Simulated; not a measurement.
# Br2H6S6, r2SCAN: a self-consistent calculation at fixed positions

Program: an electronic-structure code (development build), plane waves with its own PAW datasets. The cell is a known structure type with other elements put in, at an estimated volume. It was generated, and needn't be a real material.

## Input

Lengths are in Å, energies in eV and positions fractional. Keys for the starting density, mixing and convergence are left out.

```yaml
crystal:
  lattice:
    - [6.099304, 0.0, 0.0]
    - [-0.471118, 6.08108, 0.0]
    - [-0.471118, -0.509029, 6.059743]
  atoms:
    - { symbol: Br, position: [0.18894, 0.18894, 0.18894] }
    - { symbol: Br, position: [0.81106, 0.81106, 0.81106] }
    - { symbol: H, position: [0.22024, 0.40792, 0.54803] }
    - { symbol: H, position: [0.54803, 0.22024, 0.40792] }
    - { symbol: H, position: [0.40792, 0.54803, 0.22024] }
    - { symbol: H, position: [0.77976, 0.59208, 0.45197] }
    - { symbol: H, position: [0.45197, 0.77976, 0.59208] }
    - { symbol: H, position: [0.59208, 0.45197, 0.77976] }
    - { symbol: S, position: [0.37551, 0.13347, 0.7199] }
    - { symbol: S, position: [0.7199, 0.37551, 0.13347] }
    - { symbol: S, position: [0.13347, 0.7199, 0.37551] }
    - { symbol: S, position: [0.62449, 0.86653, 0.2801] }
    - { symbol: S, position: [0.2801, 0.62449, 0.86653] }
    - { symbol: S, position: [0.86653, 0.2801, 0.62449] }
kpoints:
  mp_grid: { grid: [3, 3, 3], shift: [0.0, 0.0, 0.0] }
magnetization:
  spin_polarized: false
scf:
  occupations: { method: fermi_dirac, width: 0.1398 }
  lower_state_search: "off"
hamiltonian:
  pseudopotentials: { kind: paw }
  xc: r2scan
basis:
  ecutwfc: 500
```

## Result

- Free energy: -11097.4678 eV per cell, -792.6763 eV per atom (its zero depends on the PAW datasets)
- Energy extrapolated to zero smearing: -11097.0523 eV per cell
- Valence electrons: 56
- k-points at the start of the run: 6
- Spin: not polarised

Electrons near each atom are the smooth valence density's integral over a sphere (radii in Å: Br 1.40, H 0.66, S 1.32). The spheres may overlap, only waves up to 11 Å⁻¹ are summed, and the values aren't ionic charges.

| Atom | Electrons |
|---|---|
| Br 1 | 5.86 |
| Br 2 | 5.86 |
| H 3 | 0.40 |
| H 4 | 0.40 |
| H 5 | 0.40 |
| H 6 | 0.40 |
| H 7 | 0.40 |
| H 8 | 0.40 |
| S 9 | 4.82 |
| S 10 | 4.82 |
| S 11 | 4.82 |
| S 12 | 4.82 |
| S 13 | 4.82 |
| S 14 | 4.82 |

Long-wave Fourier components of the smooth valence density, as its integral over the cell times exp(-iG·r), in electrons:

| h k l | d, Å | Re | Im |
|---|---|---|---|
| 0 0 1 | 6.060 | -0.66 | 0.00 |
| 0 1 0 | 6.060 | -0.66 | 0.00 |
| 1 0 0 | 6.060 | -0.66 | 0.00 |
| 0 1 -1 | 4.476 | -0.93 | 0.00 |
| 1 0 -1 | 4.476 | -0.93 | 0.00 |
| 1 -1 0 | 4.476 | -0.93 | 0.00 |
| 0 1 1 | 4.116 | -2.51 | 0.00 |
| 1 0 1 | 4.116 | -2.51 | 0.00 |
| 1 1 0 | 4.116 | -2.51 | 0.00 |
| 1 1 -1 | 3.600 | 4.46 | 0.00 |
| 1 -1 1 | 3.600 | 4.46 | 0.00 |
| 1 -1 -1 | 3.600 | 4.46 | 0.00 |
| 1 1 1 | 3.238 | -2.14 | 0.00 |
| 0 0 2 | 3.030 | -8.98 | 0.00 |

This state isn't known to be the ground state.
